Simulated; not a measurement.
# Pb2LaFe2, PBE: a self-consistent calculation at fixed positions

Program: an electronic-structure code (development build), plane waves with its own PAW datasets. The cell is disordered. It was generated, and needn't be a real material.

## Input

Lengths are in Å, energies in eV and positions fractional. Keys for the starting density, mixing and convergence are left out.

```yaml
crystal:
  lattice:
    - [6.005853, -0.509204, 0.394279]
    - [0.003023, 4.882306, -0.338521]
    - [0.872832, -0.520554, 4.825269]
  atoms:
    - { symbol: Pb, position: [0.559155, 0.042973, 0.808443] }
    - { symbol: Pb, position: [0.213153, 0.8388, 0.450068] }
    - { symbol: La, position: [0.751719, 0.667137, 0.184273] }
    - { symbol: Fe, position: [0.962425, 0.33438, 0.562127] }
    - { symbol: Fe, position: [0.101258, 0.174314, 0.993405] }
kpoints:
  mp_grid: { grid: [3, 4, 4], shift: [0.5, 0.5, 0.0] }
magnetization:
  spin_polarized: false
scf:
  occupations: { method: fermi_dirac }
  lower_state_search: "off"
hamiltonian:
  pseudopotentials: { kind: paw }
  xc: pbe
basis:
  ecutwfc: 420
```

## Result

- Free energy: -39020.3654 eV per cell, -7804.0731 eV per atom (its zero depends on the PAW datasets)
- Energy extrapolated to zero smearing: -39020.1816 eV per cell
- Valence electrons: 71
- k-points at the start of the run: 24
- Spin: not polarised

Electrons near each atom are the smooth valence density's integral over a sphere (radii in Å: Pb 1.40, La 1.40, Fe 1.40). The spheres may overlap, only waves up to 11 Å⁻¹ are summed, and the values aren't ionic charges.

| Atom | Electrons |
|---|---|
| Pb 1 | 12.09 |
| Pb 2 | 12.07 |
| La 3 | 8.20 |
| Fe 4 | 15.31 |
| Fe 5 | 15.26 |

Long-wave Fourier components of the smooth valence density, as its integral over the cell times exp(-iG·r), in electrons:

| h k l | d, Å | Re | Im |
|---|---|---|---|
| 1 0 0 | 5.844 | 17.8 | -4.22 |
| 0 1 0 | 4.815 | 11.8 | -12.0 |
| 0 0 1 | 4.717 | -2.44 | 6.12 |
| 1 0 1 | 4.190 | -8.17 | -1.90 |
| 1 -1 0 | 3.805 | -8.31 | 6.57 |
| 0 1 -1 | 3.669 | -4.21 | -14.2 |
| 1 1 0 | 3.633 | -8.95 | -24.5 |
| 1 -1 1 | 3.472 | 14.8 | -10.4 |
| 1 0 -1 | 3.306 | -3.82 | 3.74 |
| 0 1 1 | 3.133 | 20.4 | -1.03 |
| 2 0 0 | 2.922 | 8.36 | -13.6 |
| 1 1 1 | 2.921 | -10.6 | -3.91 |
| 1 1 -1 | 2.838 | -6.63 | 7.50 |
| 2 0 1 | 2.800 | 2.60 | -0.07 |

This state isn't known to be the ground state.
